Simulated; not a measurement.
# Ho2Cl4, a composed functional: a self-consistent calculation at fixed positions

Program: an electronic-structure code (development build), plane waves with its own PAW datasets. The cell is a known structure type with other elements put in, then strained and with its atoms displaced. It was generated, and needn't be a real material.

## Input

Lengths are in Å, energies in eV and positions fractional. Keys for the starting density, mixing and convergence are left out.

```yaml
crystal:
  lattice:
    - [4.333329, 0.038762, -0.013141]
    - [0.038762, 4.282656, -0.025337]
    - [-0.022286, -0.042967, 7.299085]
  atoms:
    - { symbol: Ho, position: [0.98202, 0.506276, 0.185284] }
    - { symbol: Ho, position: [0.51546, 0.069971, 0.8041] }
    - { symbol: Cl, position: [0.014863, 0.062088, 0.023466] }
    - { symbol: Cl, position: [0.496823, 0.509694, 0.976533] }
    - { symbol: Cl, position: [0.044077, 0.462596, 0.652531] }
    - { symbol: Cl, position: [0.468741, 0.042937, 0.35573] }
kpoints:
  mp_grid: { grid: [4, 4, 3], shift: [0.5, 0.5, 0.0] }
magnetization:
  spin_polarized: false
scf:
  occupations: { method: fermi_dirac }
  lower_state_search: "off"
hamiltonian:
  pseudopotentials: { kind: paw }
  xc: { exchange: slater, correlation: lyp }
basis:
  ecutwfc: 420
```

## Result

- Free energy: -26141.4451 eV per cell, -4356.9075 eV per atom (its zero depends on the PAW datasets)
- Energy extrapolated to zero smearing: -26140.7709 eV per cell
- Valence electrons: 70
- k-points at the start of the run: 24
- Spin: not polarised

Electrons near each atom are the smooth valence density's integral over a sphere (radii in Å: Ho 1.40, Cl 1.28). The spheres may overlap, only waves up to 11 Å⁻¹ are summed, and the values aren't ionic charges.

| Atom | Electrons |
|---|---|
| Ho 1 | 19.24 |
| Ho 2 | 19.21 |
| Cl 3 | 6.52 |
| Cl 4 | 6.51 |
| Cl 5 | 6.14 |
| Cl 6 | 6.12 |

Long-wave Fourier components of the smooth valence density, as its integral over the cell times exp(-iG·r), in electrons:

| h k l | d, Å | Re | Im |
|---|---|---|---|
| 0 0 1 | 7.299 | 18.8 | 0.65 |
| 1 0 0 | 4.333 | -0.14 | 0.52 |
| 0 1 0 | 4.282 | -1.96 | -10.5 |
| 1 0 -1 | 3.735 | 0.71 | 24.9 |
| 1 0 1 | 3.716 | 1.63 | -20.9 |
| 0 1 -1 | 3.712 | -8.33 | -21.1 |
| 0 1 1 | 3.675 | 4.42 | 16.9 |
| 0 0 2 | 3.649 | -16.4 | -1.37 |
| 1 1 0 | 3.073 | -26.1 | 4.65 |
| 1 -1 0 | 3.019 | -25.8 | -5.22 |
| 1 1 -1 | 2.845 | 8.23 | -1.31 |
| 1 1 1 | 2.820 | -6.59 | 1.36 |
| 1 0 -2 | 2.799 | 0.90 | 23.5 |
| 0 1 -2 | 2.794 | -3.72 | -17.5 |

This state isn't known to be the ground state.
